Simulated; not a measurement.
# Co2As2, r2SCAN: a self-consistent calculation at fixed positions

Program: an electronic-structure code (development build), plane waves with its own PAW datasets. The cell is a known structure type with other elements put in, at an estimated volume. It was generated, and needn't be a real material.

## Input

Lengths are in Å, energies in eV and positions fractional. Keys for the starting density, mixing and convergence are left out.

```yaml
crystal:
  lattice:
    - [5.12403731, 2.56201866, 2.56201866]
    - [2.56201866, 5.12403731, 2.56201866]
    - [2.56201866, 2.56201866, 5.12403731]
  atoms:
    - { symbol: Co, position: [0.0, 0.0, 0.0], spin: 4.0 }
    - { symbol: Co, position: [0.5, 0.5, 0.5], spin: 4.0 }
    - { symbol: As, position: [0.25, 0.25, 0.25] }
    - { symbol: As, position: [0.75, 0.75, 0.75] }
kpoints:
  mp_grid: { grid: [6, 6, 6], shift: [0.0, 0.0, 0.0] }
magnetization:
  spin_polarized: true
scf:
  occupations: { method: fermi_dirac, width: 0.0299 }
hamiltonian:
  pseudopotentials: { kind: paw }
  xc: r2scan
basis:
  ecutwfc: 500
```

## Result

- Free energy: -19990.9999 eV per cell, -4997.7500 eV per atom (its zero depends on the PAW datasets)
- Energy extrapolated to zero smearing: -19990.9973 eV per cell
- Valence electrons: 64
- k-points at the start of the run: 112 (the crystal's symmetry wasn't imposed)
- Spin: collinear
- Total spin moment of the cell: about 3.9 μB

Electrons near each atom are the smooth valence density's integral over a sphere (radii in Å: Co 1.39, As 1.40). The spheres may overlap, only waves up to 11 Å⁻¹ are summed, and the values aren't ionic charges. The spin moments are the program's own, from other spheres that don't overlap.

| Atom | Electrons | Spin moment, μB |
|---|---|---|
| Co 1 | 16.38 | 1.96 |
| Co 2 | 16.38 | 1.96 |
| As 3 | 14.19 | -0.06 |
| As 4 | 14.19 | -0.06 |

Long-wave Fourier components of the smooth valence density, as the integral over the cell of the density times exp(-iG·r), in electrons:

| h k l | d, Å | Re | Im |
|---|---|---|---|
| 2 2 2 | 2.958 | 5.01 | 0.00 |
| 0 1 1 | 2.958 | 4.95 | 0.00 |
| 1 0 1 | 2.958 | 4.95 | 0.00 |
| 1 1 0 | 2.958 | 4.95 | 0.00 |
| 2 1 1 | 2.562 | 40.8 | 0.00 |
| 1 1 2 | 2.562 | 40.8 | 0.00 |
| 1 2 1 | 2.562 | 40.8 | 0.00 |
| 3 2 3 | 1.812 | 30.4 | 0.00 |
| 3 3 2 | 1.812 | 30.4 | 0.00 |
| 2 3 3 | 1.812 | 30.4 | 0.00 |
| 1 0 -1 | 1.812 | 30.2 | 0.00 |
| 1 -1 0 | 1.812 | 30.2 | 0.00 |
| 0 1 -1 | 1.812 | 30.2 | 0.00 |
| 3 3 4 | 1.545 | 4.29 | 0.00 |

This state isn't known to be the ground state.
